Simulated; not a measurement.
# CdMg3N, a composed functional: a self-consistent calculation at fixed positions

Program: an electronic-structure code (development build), plane waves with its own PAW datasets. The cell is a known structure type with other elements put in, then strained and with its atoms displaced. It was generated, and needn't be a real material.

## Input

Lengths are in Å, energies in eV and positions fractional. Keys for the starting density, mixing and convergence are left out.

```yaml
crystal:
  lattice:
    - [3.976959, -0.104763, -0.070938]
    - [-0.104763, 4.230165, -0.183278]
    - [-0.070938, -0.183278, 3.947901]
  atoms:
    - { symbol: Cd, position: [0.009563, 0.970327, 0.039404] }
    - { symbol: Mg, position: [0.947271, 0.512081, 0.548313] }
    - { symbol: Mg, position: [0.507889, 0.983194, 0.495912] }
    - { symbol: Mg, position: [0.478908, 0.469566, 0.001027] }
    - { symbol: "N", position: [0.505964, 0.484596, 0.538459] }
kpoints:
  mp_grid: { grid: [5, 4, 5], shift: [0.5, 0.0, 0.0] }
magnetization:
  spin_polarized: false
scf:
  occupations: { method: fermi_dirac }
  lower_state_search: "off"
hamiltonian:
  pseudopotentials: { kind: paw }
  xc: { exchange: { rpbe: 0.67, slater: 0.33 }, correlation: vwn5 }
basis:
  ecutwfc: 420
```

## Result

- Free energy: -14417.3643 eV per cell, -2883.4729 eV per atom (its zero depends on the PAW datasets)
- Energy extrapolated to zero smearing: -14417.3425 eV per cell
- Valence electrons: 55
- k-points at the start of the run: 51
- Spin: not polarised

Electrons near each atom are the smooth valence density's integral over a sphere (radii in Å: Cd 1.40, Mg 1.40, N 1.02). The spheres may overlap, only waves up to 11 Å⁻¹ are summed, and the values aren't ionic charges.

| Atom | Electrons |
|---|---|
| Cd 1 | 19.13 |
| Mg 2 | 10.00 |
| Mg 3 | 9.47 |
| Mg 4 | 9.83 |
| N 5 | 5.15 |

Long-wave Fourier components of the smooth valence density, as its integral over the cell times exp(-iG·r), in electrons:

| h k l | d, Å | Re | Im |
|---|---|---|---|
| 0 1 0 | 4.213 | 3.55 | 2.51 |
| 1 0 0 | 3.971 | 3.18 | 1.16 |
| 0 0 1 | 3.934 | 3.58 | -0.72 |
| 0 1 -1 | 3.015 | 8.50 | 6.55 |
| 1 -1 0 | 2.970 | 10.1 | -5.91 |
| 1 0 -1 | 2.851 | 10.6 | -2.52 |
| 1 1 0 | 2.815 | 9.13 | 1.88 |
| 0 1 1 | 2.753 | 8.80 | -5.98 |
| 1 0 1 | 2.741 | 8.43 | -5.99 |
| 1 -1 1 | 2.411 | 26.2 | -4.79 |
| 1 1 -1 | 2.392 | 25.4 | 8.85 |
| 1 -1 -1 | 2.332 | 25.3 | 2.35 |
| 1 1 1 | 2.199 | 25.6 | 1.37 |
| 0 2 0 | 2.106 | 28.6 | 6.59 |

This state isn't known to be the ground state.
